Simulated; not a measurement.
# BrZn, a composed functional: a self-consistent calculation at fixed positions

Program: an electronic-structure code (development build), plane waves with its own PAW datasets. The cell is a known structure type with other elements put in, at an estimated volume. It was generated, and needn't be a real material.

## Input

Lengths are in Å, energies in eV and positions fractional. Keys for the starting density, mixing and convergence are left out.

```yaml
crystal:
  lattice:
    - [0.0, 2.92505, 2.92505]
    - [2.92505, 0.0, 2.92505]
    - [2.92505, 2.92505, 0.0]
  atoms:
    - { symbol: Br, position: [0.5, 0.5, 0.5] }
    - { symbol: Zn, position: [0.0, 0.0, 0.0] }
kpoints:
  mp_grid: { grid: [3, 3, 3], shift: [0, 0, 0] }
magnetization:
  spin_polarized: false
scf:
  occupations: { method: fermi_dirac }
hamiltonian:
  pseudopotentials: { kind: paw }
  xc: { preset: r2scan0, exx: 0.071 }
basis:
  ecutwfc: 500
```

## Result

The hybrid ran on the mesh above. Its free energy and density were then corrected to a 5×5×5 mesh, by adding the change that an r2SCAN run showed between the two meshes.

- Free energy: -6118.1993 eV per cell, -3059.0997 eV per atom (its zero depends on the PAW datasets)
- Valence electrons: 19
- k-points at the start of the run: 4
- Spin: not polarised

Electrons near each atom are the smooth valence density's integral over a sphere (radii in Å: Br 1.40, Zn 1.40). The spheres may overlap, only waves up to 11 Å⁻¹ are summed, and the values aren't ionic charges.

| Atom | Electrons |
|---|---|
| Br 1 | 6.08 |
| Zn 2 | 10.84 |

Long-wave Fourier components of the smooth valence density, as its integral over the cell times exp(-iG·r), in electrons:

| h k l | d, Å | Re | Im |
|---|---|---|---|
| 0 0 1 | 3.378 | 5.46 | 0.00 |
| 0 1 0 | 3.378 | 5.46 | 0.00 |
| 1 0 0 | 3.378 | 5.46 | 0.00 |
| 1 1 1 | 3.378 | 5.46 | 0.00 |
| 0 1 1 | 2.925 | 11.0 | 0.00 |
| 1 0 1 | 2.925 | 11.0 | 0.00 |
| 1 1 0 | 2.925 | 11.0 | 0.00 |
| 0 1 -1 | 2.068 | 7.53 | 0.00 |
| 1 0 -1 | 2.068 | 7.53 | 0.00 |
| 1 1 2 | 2.068 | 7.53 | 0.00 |
| 1 2 1 | 2.068 | 7.53 | 0.00 |
| 1 -1 0 | 2.068 | 7.53 | 0.00 |
| 2 1 1 | 2.068 | 7.53 | 0.00 |
| 0 1 2 | 1.764 | 5.55 | 0.00 |

This state isn't known to be the ground state.
